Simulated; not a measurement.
# K2RuO2, a composed functional: a self-consistent calculation at fixed positions

Program: an electronic-structure code (development build), plane waves with its own PAW datasets. The cell is a known structure type with other elements put in, then strained and with its atoms displaced. It was generated, and needn't be a real material.

## Input

Lengths are in Å, energies in eV and positions fractional. Keys for the starting density, mixing and convergence are left out.

```yaml
crystal:
  lattice:
    - [0.018623, 3.790999, -0.038034]
    - [3.686189, 0.018623, 0.033105]
    - [1.793917, 1.972009, -6.559886]
  atoms:
    - { symbol: K, position: [0.326257, 0.335961, 0.339807] }
    - { symbol: K, position: [0.679611, 0.663729, 0.660951] }
    - { symbol: Ru, position: [0.990816, 0.979915, 0.007779] }
    - { symbol: O, position: [0.140552, 0.150728, 0.72968] }
    - { symbol: O, position: [0.87437, 0.854248, 0.26649] }
kpoints:
  mp_grid: { grid: [5, 5, 3], shift: [0.0, 0.5, 0.0] }
magnetization:
  spin_polarized: false
scf:
  occupations: { method: fermi_dirac, width: 0.0201 }
  lower_state_search: "off"
hamiltonian:
  pseudopotentials: { kind: paw }
  xc: { exchange: pbe, correlation: lyp }
basis:
  ecutwfc: 420
```

## Result

- Free energy: -10090.0254 eV per cell, -2018.0051 eV per atom (its zero depends on the PAW datasets)
- Energy extrapolated to zero smearing: -10090.0193 eV per cell
- Valence electrons: 46
- k-points at the start of the run: 38
- Spin: not polarised

Electrons near each atom are the smooth valence density's integral over a sphere (radii in Å: K 1.40, Ru 1.40, O 0.95). The spheres may overlap, only waves up to 11 Å⁻¹ are summed, and the values aren't ionic charges.

| Atom | Electrons |
|---|---|
| K 1 | 7.94 |
| K 2 | 7.94 |
| Ru 3 | 15.86 |
| O 4 | 5.68 |
| O 5 | 5.80 |

Long-wave Fourier components of the smooth valence density, as its integral over the cell times exp(-iG·r), in electrons:

| h k l | d, Å | Re | Im |
|---|---|---|---|
| 0 0 1 | 6.556 | 4.79 | -0.64 |
| 1 0 1 | 3.661 | 11.5 | 0.02 |
| 1 0 0 | 3.622 | 12.4 | 0.40 |
| 0 1 0 | 3.565 | 10.7 | 1.25 |
| 0 1 1 | 3.531 | 12.7 | 0.84 |
| 0 0 2 | 3.278 | -3.45 | -1.28 |
| 1 0 2 | 2.893 | 11.8 | -0.42 |
| 0 1 -1 | 2.843 | 11.1 | 1.83 |
| 1 0 -1 | 2.835 | 11.5 | 1.23 |
| 0 1 2 | 2.793 | 11.7 | 0.17 |
| 1 1 1 | 2.656 | 25.4 | 0.51 |
| 1 -1 0 | 2.629 | 25.2 | -0.98 |
| 1 -1 1 | 2.463 | 2.10 | -0.79 |
| 1 1 2 | 2.463 | 2.94 | 0.76 |

This state isn't known to be the ground state.
